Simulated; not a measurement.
# Cd2P2S6, PBE: a self-consistent calculation at fixed positions

Program: an electronic-structure code (development build), plane waves with its own PAW datasets. The cell matches entry 2101404 of the Crystallography Open Database, at 1.022 times its volume per atom.

## Input

Lengths are in Å, energies in eV and positions fractional. Keys for the starting density, mixing and convergence are left out.

```yaml
crystal:
  lattice:
    - [3.13415, 5.428505, 0.0]
    - [-3.13415, 5.428505, 0.0]
    - [-3.13415, 1.809498, 6.542911]
  atoms:
    - { symbol: Cd, position: [0.3291, 0.3418, 0.9873] }
    - { symbol: Cd, position: [0.67128, 0.65744, 0.01394] }
    - { symbol: P, position: [0.0567, 0.8866, 0.17] }
    - { symbol: P, position: [0.9424, 0.1152, 0.8271] }
    - { symbol: S, position: [0.7651, 0.1362, 0.2603] }
    - { symbol: S, position: [0.0987, 0.5048, 0.2603] }
    - { symbol: S, position: [0.3965, 0.8384, 0.2603] }
    - { symbol: S, position: [0.2303, 0.8648, 0.7413] }
    - { symbol: S, position: [0.9049, 0.489, 0.7413] }
    - { symbol: S, position: [0.6061, 0.1636, 0.7413] }
kpoints:
  mp_grid: { grid: [4, 4, 3], shift: [0.0, 0.0, 0.5] }
magnetization:
  spin_polarized: false
scf:
  occupations: { method: fermi_dirac }
  lower_state_search: "off"
hamiltonian:
  pseudopotentials: { kind: paw }
  xc: pbe
basis:
  ecutwfc: 420
```

## Result

- Free energy: -23436.6937 eV per cell, -2343.6694 eV per atom (its zero depends on the PAW datasets)
- Energy extrapolated to zero smearing: -23436.6937 eV per cell
- Valence electrons: 86
- k-points at the start of the run: 26
- Spin: not polarised

Electrons near each atom are the smooth valence density's integral over a sphere (radii in Å: Cd 1.40, P 1.39, S 1.32). The spheres may overlap, only waves up to 11 Å⁻¹ are summed, and the values aren't ionic charges.

| Atom | Electrons |
|---|---|
| Cd 1 | 18.63 |
| Cd 2 | 18.62 |
| P 3 | 5.34 |
| P 4 | 5.48 |
| S 5 | 5.38 |
| S 6 | 5.38 |
| S 7 | 5.38 |
| S 8 | 5.42 |
| S 9 | 5.41 |
| S 10 | 5.41 |

Long-wave Fourier components of the smooth valence density, as its integral over the cell times exp(-iG·r), in electrons:

| h k l | d, Å | Re | Im |
|---|---|---|---|
| 0 0 1 | 6.543 | 37.9 | -0.10 |
| 0 1 1 | 5.232 | -8.65 | 0.04 |
| 1 0 0 | 5.232 | -8.66 | 0.03 |
| 1 1 0 | 5.232 | -8.66 | -0.03 |
| 1 0 -1 | 4.750 | -11.9 | -0.30 |
| 0 1 0 | 4.750 | -11.9 | -0.29 |
| 1 1 1 | 4.750 | -11.9 | 0.30 |
| 1 1 -1 | 3.640 | -12.7 | -0.26 |
| 0 1 2 | 3.640 | -12.7 | 0.26 |
| 1 0 1 | 3.640 | -12.7 | 0.26 |
| 0 0 2 | 3.272 | 8.26 | -0.08 |
| 1 0 -2 | 3.181 | -18.9 | -0.10 |
| 0 1 -1 | 3.181 | -18.9 | -0.10 |
| 1 1 2 | 3.181 | -18.9 | 0.10 |

This state isn't known to be the ground state.
